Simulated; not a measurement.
# KScS2Sn2As4Zn2, PBE: a self-consistent calculation at fixed positions

Program: an electronic-structure code (development build), plane waves with its own PAW datasets. The cell is a stack of two films. It was generated, and needn't be a real material.

## Input

Lengths are in Å, energies in eV and positions fractional. Keys for the starting density, mixing and convergence are left out.

```yaml
crystal:
  lattice:
    - [7.023172, 0.172202, -0.225567]
    - [-2.516134, -7.025923, 0.0288]
    - [-0.214285, 0.043346, 6.750968]
  atoms:
    - { symbol: K, position: [0.477992, 0.361365, 0.134903] }
    - { symbol: Sc, position: [0.014984, 0.867424, 0.136182] }
    - { symbol: S, position: [0.719716, 0.067476, 0.136366] }
    - { symbol: S, position: [0.263481, 0.641443, 0.151924] }
    - { symbol: Sn, position: [0.871926, 0.35507, 0.451233] }
    - { symbol: Sn, position: [0.840774, 0.838251, 0.803854] }
    - { symbol: As, position: [0.721565, 0.933818, 0.438937] }
    - { symbol: As, position: [0.281068, 0.016232, 0.790446] }
    - { symbol: As, position: [0.311505, 0.488194, 0.450933] }
    - { symbol: As, position: [0.753932, 0.46969, 0.776353] }
    - { symbol: Zn, position: [0.362682, 0.814924, 0.444335] }
    - { symbol: Zn, position: [0.368695, 0.344136, 0.756742] }
kpoints:
  mp_grid: { grid: [3, 3, 3], shift: [0.0, 0.5, 0.5] }
magnetization:
  spin_polarized: false
scf:
  occupations: { method: fermi_dirac }
  lower_state_search: "off"
hamiltonian:
  pseudopotentials: { kind: paw }
  xc: pbe
basis:
  ecutwfc: 420
```

## Result

- Free energy: -43586.3972 eV per cell, -3632.1998 eV per atom (its zero depends on the PAW datasets)
- Energy extrapolated to zero smearing: -43586.3094 eV per cell
- Valence electrons: 144
- k-points at the start of the run: 14
- Spin: not polarised

Electrons near each atom are the smooth valence density's integral over a sphere (radii in Å: K 1.40, Sc 1.40, S 1.32, Sn 1.40, As 1.40, Zn 1.40). The spheres may overlap, only waves up to 11 Å⁻¹ are summed, and the values aren't ionic charges.

| Atom | Electrons |
|---|---|
| K 1 | 7.98 |
| Sc 2 | 9.47 |
| S 3 | 5.24 |
| S 4 | 5.29 |
| Sn 5 | 12.12 |
| Sn 6 | 12.35 |
| As 7 | 14.16 |
| As 8 | 13.91 |
| As 9 | 14.16 |
| As 10 | 14.02 |
| Zn 11 | 11.44 |
| Zn 12 | 11.38 |

Long-wave Fourier components of the smooth valence density, as its integral over the cell times exp(-iG·r), in electrons:

| h k l | d, Å | Re | Im |
|---|---|---|---|
| 0 1 0 | 6.962 | -0.94 | 5.28 |
| 0 0 1 | 6.740 | -19.8 | 11.7 |
| 1 0 0 | 6.544 | -8.97 | 1.76 |
| 1 -1 0 | 5.958 | 9.99 | -3.67 |
| 0 1 -1 | 4.880 | 0.95 | 0.90 |
| 1 0 -1 | 4.855 | 9.45 | 1.68 |
| 0 1 1 | 4.805 | 16.2 | -2.73 |
| 1 -1 -1 | 4.569 | -14.2 | -51.1 |
| 1 0 1 | 4.550 | 4.67 | -1.06 |
| 1 -1 1 | 4.366 | 48.2 | -17.0 |
| 1 1 0 | 4.089 | 7.80 | 14.3 |
| 1 -2 0 | 3.670 | 9.91 | 0.75 |
| 1 1 -1 | 3.576 | -13.6 | 23.1 |
| 2 -1 0 | 3.483 | -5.68 | -9.02 |

This state isn't known to be the ground state.
